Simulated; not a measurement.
# Si4Er4, PBE: a self-consistent calculation at fixed positions

Program: an electronic-structure code (development build), plane waves with its own PAW datasets. The cell matches entry 1528129 of the Crystallography Open Database, at 0.992 times its volume per atom.

## Input

Lengths are in Å, energies in eV and positions fractional. Keys for the starting density, mixing and convergence are left out.

```yaml
crystal:
  lattice:
    - [4.1836293, 0.0, 0.0]
    - [0.0, 10.32493782, 0.0]
    - [0.0, 0.0, -3.76875688]
  atoms:
    - { symbol: Si, position: [0.0, 0.413, 0.75] }
    - { symbol: Si, position: [0.5, 0.913, 0.75] }
    - { symbol: Si, position: [0.0, 0.587, 0.25] }
    - { symbol: Si, position: [0.5, 0.087, 0.25] }
    - { symbol: Er, position: [0.0, 0.142, 0.75], spin: 3.0 }
    - { symbol: Er, position: [0.5, 0.642, 0.75], spin: 3.0 }
    - { symbol: Er, position: [0.0, 0.858, 0.25], spin: 3.0 }
    - { symbol: Er, position: [0.5, 0.358, 0.25], spin: 3.0 }
kpoints:
  mp_grid: { grid: [4, 2, 5], shift: [0.0, 0.0, 0.0] }
magnetization:
  spin_polarized: true
scf:
  occupations: { method: fermi_dirac }
hamiltonian:
  pseudopotentials: { kind: paw }
  xc: pbe
basis:
  ecutwfc: 420
```

## Result

- Free energy: -50897.4785 eV per cell, -6362.1848 eV per atom (its zero depends on the PAW datasets)
- Energy extrapolated to zero smearing: -50897.2159 eV per cell
- Valence electrons: 104
- k-points at the start of the run: 22 (the crystal's symmetry wasn't imposed)
- Spin: collinear
- Total spin moment of the cell: about 10.6 μB

Electrons near each atom are the smooth valence density's integral over a sphere (radii in Å: Si 1.40, Er 1.40). The spheres may overlap, only waves up to 11 Å⁻¹ are summed, and the values aren't ionic charges. The spin moments are the program's own, from other spheres that don't overlap.

| Atom | Electrons | Spin moment, μB |
|---|---|---|
| Si 1 | 3.46 | -0.01 |
| Si 2 | 3.46 | -0.01 |
| Si 3 | 3.46 | -0.01 |
| Si 4 | 3.46 | -0.01 |
| Er 5 | 20.04 | 2.64 |
| Er 6 | 20.04 | 2.64 |
| Er 7 | 20.04 | 2.64 |
| Er 8 | 20.04 | 2.64 |

Long-wave Fourier components of the smooth valence density, as its integral over the cell times exp(-iG·r), in electrons:

| h k l | d, Å | Re | Im |
|---|---|---|---|
| 0 2 0 | 5.162 | -10.9 | 0.00 |
| 1 1 0 | 3.877 | 35.4 | 0.00 |
| 1 -1 0 | 3.877 | 35.4 | 0.00 |
| 0 2 1 | 3.044 | 52.8 | 0.00 |
| 0 2 -1 | 3.044 | -52.8 | 0.00 |
| 1 1 1 | 2.703 | 43.4 | 0.00 |
| 1 1 -1 | 2.703 | -43.4 | 0.00 |
| 1 -1 1 | 2.703 | -43.4 | 0.00 |
| 1 -1 -1 | 2.703 | 43.4 | 0.00 |
| 1 3 0 | 2.658 | -47.1 | 0.00 |
| 1 -3 0 | 2.658 | -47.1 | 0.00 |
| 0 4 0 | 2.581 | -49.0 | 0.00 |
| 1 3 1 | 2.172 | 20.5 | 0.00 |
| 1 3 -1 | 2.172 | -20.5 | 0.00 |

This state isn't known to be the ground state. An open f shell has many self-consistent states, and a run often ends in a higher one.
